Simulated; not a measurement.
# SnBaO3, PBE: a self-consistent calculation at fixed positions

Program: an electronic-structure code (development build), plane waves with its own PAW datasets. The cell is strained, with displaced atoms. It was generated, and needn't be a real material.

## Input

Lengths are in Å, energies in eV and positions fractional. Keys for the starting density, mixing and convergence are left out.

```yaml
crystal:
  lattice:
    - [4.006856, -0.082029, -0.080148]
    - [-0.082029, 3.969499, 0.113062]
    - [-0.080148, 0.113062, 4.183246]
  atoms:
    - { symbol: Sn, position: [0.984319, 0.95674, 0.99188] }
    - { symbol: Ba, position: [0.521543, 0.544582, 0.469755] }
    - { symbol: O, position: [0.4937, 0.999068, 0.014913] }
    - { symbol: O, position: [0.949618, 0.489715, 0.988268] }
    - { symbol: O, position: [0.967154, 0.991317, 0.487977] }
kpoints:
  mp_grid: { grid: [5, 5, 4], shift: [0.5, 0.0, 0.0] }
magnetization:
  spin_polarized: false
scf:
  occupations: { method: fermi_dirac }
  lower_state_search: "off"
hamiltonian:
  pseudopotentials: { kind: paw }
  xc: pbe
basis:
  ecutwfc: 420
```

## Result

- Free energy: -13678.1854 eV per cell, -2735.6371 eV per atom (its zero depends on the PAW datasets)
- Energy extrapolated to zero smearing: -13678.1854 eV per cell
- Valence electrons: 42
- k-points at the start of the run: 51
- Spin: not polarised

Electrons near each atom are the smooth valence density's integral over a sphere (radii in Å: Sn 1.40, Ba 1.40, O 0.95). The spheres may overlap, only waves up to 11 Å⁻¹ are summed, and the values aren't ionic charges.

| Atom | Electrons |
|---|---|
| Sn 1 | 13.06 |
| Ba 2 | 7.50 |
| O 3 | 5.79 |
| O 4 | 5.83 |
| O 5 | 5.75 |

Long-wave Fourier components of the smooth valence density, as the integral over the cell of the density times exp(-iG·r), in electrons:

| h k l | d, Å | Re | Im |
|---|---|---|---|
| 0 0 1 | 4.176 | 9.83 | -1.05 |
| 1 0 0 | 4.002 | 9.35 | 4.16 |
| 0 1 0 | 3.963 | 9.55 | 4.05 |
| 0 1 1 | 2.956 | 6.40 | 0.64 |
| 1 0 -1 | 2.945 | 6.50 | -0.79 |
| 1 -1 0 | 2.873 | 6.44 | -1.50 |
| 1 0 1 | 2.837 | 6.14 | 2.00 |
| 0 1 -1 | 2.800 | 5.72 | 0.90 |
| 1 1 0 | 2.762 | 5.52 | 0.87 |
| 1 -1 -1 | 2.444 | -7.17 | -2.90 |
| 1 1 1 | 2.316 | -6.39 | 0.35 |
| 1 -1 1 | 2.297 | -6.00 | -3.12 |
| 1 1 -1 | 2.291 | -6.07 | 0.68 |
| 0 0 2 | 2.088 | 16.3 | 1.37 |

This state isn't known to be the ground state.
